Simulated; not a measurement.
# RbBr, r2SCAN0: a self-consistent calculation at fixed positions

Program: an electronic-structure code (development build), plane waves with its own PAW datasets. The cell matches entry 9009737 of the Crystallography Open Database, at 0.970 times its volume per atom.

## Input

Lengths are in Å, energies in eV and positions fractional. Keys for the starting density, mixing and convergence are left out.

```yaml
crystal:
  lattice:
    - [0.0, 3.40307247, 3.40307247]
    - [3.40307247, 0.0, 3.40307247]
    - [3.40307247, 3.40307247, 0.0]
  atoms:
    - { symbol: Rb, position: [0.0, 0.0, 0.0] }
    - { symbol: Br, position: [0.5, 0.5, 0.5] }
kpoints:
  mp_grid: { grid: [3, 3, 3], shift: [0, 0, 0] }
magnetization:
  spin_polarized: false
scf:
  occupations: { method: fermi_dirac }
hamiltonian:
  pseudopotentials: { kind: paw }
  xc: r2scan0
basis:
  ecutwfc: 500
```

## Result

The hybrid ran on the mesh above. Its free energy and density were then corrected to a 5×5×5 mesh, by adding the change that an r2SCAN run showed between the two meshes.

- Free energy: -6074.0834 eV per cell, -3037.0417 eV per atom (its zero depends on the PAW datasets)
- Valence electrons: 16
- k-points at the start of the run: 4
- Spin: not polarised

Electrons near each atom are the smooth valence density's integral over a sphere (radii in Å: Rb 1.40, Br 1.40). The spheres may overlap, only waves up to 11 Å⁻¹ are summed, and the values aren't ionic charges.

| Atom | Electrons |
|---|---|
| Rb 1 | 7.46 |
| Br 2 | 6.14 |

Long-wave Fourier components of the smooth valence density, as its integral over the cell times exp(-iG·r), in electrons:

| h k l | d, Å | Re | Im |
|---|---|---|---|
| 0 0 1 | 3.929 | 1.19 | 0.00 |
| 0 1 0 | 3.929 | 1.19 | 0.00 |
| 1 0 0 | 3.929 | 1.19 | 0.00 |
| 1 1 1 | 3.929 | 1.19 | 0.00 |
| 0 1 1 | 3.403 | 8.45 | 0.00 |
| 1 0 1 | 3.403 | 8.45 | 0.00 |
| 1 1 0 | 3.403 | 8.45 | 0.00 |
| 1 2 1 | 2.406 | 4.56 | 0.00 |
| 2 1 1 | 2.406 | 4.56 | 0.00 |
| 0 1 -1 | 2.406 | 4.56 | 0.00 |
| 1 0 -1 | 2.406 | 4.56 | 0.00 |
| 1 1 2 | 2.406 | 4.56 | 0.00 |
| 1 -1 0 | 2.406 | 4.56 | 0.00 |
| 0 1 2 | 2.052 | 1.18 | 0.00 |

This state isn't known to be the ground state.
